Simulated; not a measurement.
# Pr4As4, r2SCAN: a self-consistent calculation at fixed positions

Program: an electronic-structure code (development build), plane waves with its own PAW datasets. The cell is strained, with displaced atoms. It was generated, and needn't be a real material.

## Input

Lengths are in Å, energies in eV and positions fractional. Keys for the starting density, mixing and convergence are left out.

```yaml
crystal:
  lattice:
    - [0.003888, -0.016889, 6.120455]
    - [6.103116, 0.010923, 0.003888]
    - [3.064425, 6.132757, 3.045282]
  atoms:
    - { symbol: Pr, position: [0.028531, 0.027168, 0.964818] }
    - { symbol: Pr, position: [0.496775, 0.497458, 0.004132] }
    - { symbol: Pr, position: [0.755321, 0.247857, 0.505175] }
    - { symbol: Pr, position: [0.254404, 0.769134, 0.512242] }
    - { symbol: As, position: [0.22865, 0.257802, 0.520954] }
    - { symbol: As, position: [0.733056, 0.725473, 0.52122] }
    - { symbol: As, position: [0.492172, 0.987993, 0.00396] }
    - { symbol: As, position: [0.999596, 0.494478, 0.008646] }
kpoints:
  mp_grid: { grid: [4, 4, 3], shift: [0.5, 0.0, 0.5] }
magnetization:
  spin_polarized: false
scf:
  occupations: { method: gaussian, width: 0.0405 }
  lower_state_search: standard
hamiltonian:
  pseudopotentials: { kind: paw }
  xc: r2scan
basis:
  ecutwfc: 500
```

## Result

- Free energy: -47260.1009 eV per cell, -5907.5126 eV per atom (its zero depends on the PAW datasets)
- Energy extrapolated to zero smearing: -47260.0886 eV per cell
- Valence electrons: 112
- k-points at the start of the run: 24
- Spin: not polarised

Electrons near each atom are the smooth valence density's integral over a sphere (radii in Å: Pr 1.40, As 1.40). The spheres may overlap, only waves up to 11 Å⁻¹ are summed, and the values aren't ionic charges.

| Atom | Electrons |
|---|---|
| Pr 1 | 10.36 |
| Pr 2 | 10.31 |
| Pr 3 | 10.32 |
| Pr 4 | 10.31 |
| As 5 | 14.26 |
| As 6 | 14.15 |
| As 7 | 14.17 |
| As 8 | 14.18 |

Long-wave Fourier components of the smooth valence density, as its integral over the cell times exp(-iG·r), in electrons:

| h k l | d, Å | Re | Im |
|---|---|---|---|
| 0 0 1 | 6.136 | 0.01 | 5.66 |
| 1 0 0 | 5.489 | 0.29 | -2.50 |
| 0 1 1 | 5.472 | 0.93 | 1.48 |
| 1 0 1 | 5.465 | -0.04 | -0.60 |
| 0 1 0 | 5.457 | -1.56 | -1.46 |
| 1 1 1 | 4.324 | 0.11 | 1.28 |
| 1 -1 0 | 4.319 | -0.16 | 1.98 |
| 1 -1 -1 | 3.542 | -17.3 | -5.00 |
| 1 1 0 | 3.537 | -17.6 | -8.97 |
| 1 1 2 | 3.532 | -17.7 | -0.08 |
| 1 -1 1 | 3.521 | -17.5 | 3.86 |
| 1 0 -1 | 3.409 | -1.12 | -3.14 |
| 0 1 2 | 3.404 | -0.93 | 3.31 |
| 0 1 -1 | 3.392 | 1.10 | -2.25 |

This state isn't known to be the ground state.
